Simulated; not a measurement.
# Ge2Ba2O6, a composed functional: a self-consistent calculation at fixed positions

Program: an electronic-structure code (development build), plane waves with its own PAW datasets. The cell is a known structure type with other elements put in, at an estimated volume. It was generated, and needn't be a real material.

## Input

Lengths are in Å, energies in eV and positions fractional. Keys for the starting density, mixing and convergence are left out.

```yaml
crystal:
  lattice:
    - [0.0, 5.75743, 0.0]
    - [2.888534, -2.878715, 4.065551]
    - [2.911807, 2.878715, -4.065551]
  atoms:
    - { symbol: Ge, position: [0.0, 0.0, 0.0] }
    - { symbol: Ge, position: [0.5, 0.5, 0.5] }
    - { symbol: Ba, position: [0.2487, 0.7516, 0.2542] }
    - { symbol: Ba, position: [0.7513, 0.2484, 0.7458] }
    - { symbol: O, position: [0.2247, 0.2284, 0.2938] }
    - { symbol: O, position: [0.2901, 0.7716, 0.7062] }
    - { symbol: O, position: [0.7753, 0.7716, 0.7062] }
    - { symbol: O, position: [0.7099, 0.2284, 0.2938] }
    - { symbol: O, position: [0.2604, 0.321, 0.8002] }
    - { symbol: O, position: [0.7396, 0.679, 0.1998] }
kpoints:
  mp_grid: { grid: [4, 4, 4], shift: [0.0, 0.5, 0.0] }
magnetization:
  spin_polarized: false
scf:
  occupations: { method: fermi_dirac, width: 0.025 }
  lower_state_search: "off"
hamiltonian:
  pseudopotentials: { kind: paw }
  xc:
    exchange: { pbe: { weight: 1.0, kappa: 1.013, mu: 0.1213 } }
    correlation: lda
basis:
  ecutwfc: 420
```

## Result

- Free energy: -23805.2868 eV per cell, -2380.5287 eV per atom (its zero depends on the PAW datasets)
- Energy extrapolated to zero smearing: -23805.2868 eV per cell
- Valence electrons: 84
- k-points at the start of the run: 20
- Spin: not polarised

Electrons near each atom are the smooth valence density's integral over a sphere (radii in Å: Ge 1.40, Ba 1.40, O 0.95). The spheres may overlap, only waves up to 11 Å⁻¹ are summed, and the values aren't ionic charges.

| Atom | Electrons |
|---|---|
| Ge 1 | 12.79 |
| Ge 2 | 13.60 |
| Ba 3 | 7.46 |
| Ba 4 | 7.46 |
| O 5 | 5.65 |
| O 6 | 5.65 |
| O 7 | 5.65 |
| O 8 | 5.65 |
| O 9 | 5.66 |
| O 10 | 5.66 |

Long-wave Fourier components of the smooth valence density, as the integral over the cell of the density times exp(-iG·r), in electrons:

| h k l | d, Å | Re | Im |
|---|---|---|---|
| 0 0 1 | 4.728 | -2.89 | 0.00 |
| 0 1 0 | 4.716 | -1.63 | 0.00 |
| 1 0 0 | 4.699 | -1.60 | 0.00 |
| 1 -1 1 | 4.699 | -1.60 | 0.00 |
| 1 0 1 | 4.086 | 20.7 | 0.00 |
| 1 -1 0 | 4.086 | 20.7 | 0.00 |
| 0 1 -1 | 4.066 | 19.7 | 0.00 |
| 0 1 1 | 2.900 | 13.9 | 0.00 |
| 1 0 -1 | 2.885 | 16.8 | 0.00 |
| 1 -1 2 | 2.885 | 16.8 | 0.00 |
| 1 1 0 | 2.879 | 16.9 | 0.00 |
| 1 -2 1 | 2.879 | 16.9 | 0.00 |
| 2 -1 1 | 2.879 | 16.1 | 0.00 |
| 1 0 2 | 2.470 | 5.88 | 0.00 |

This state isn't known to be the ground state.
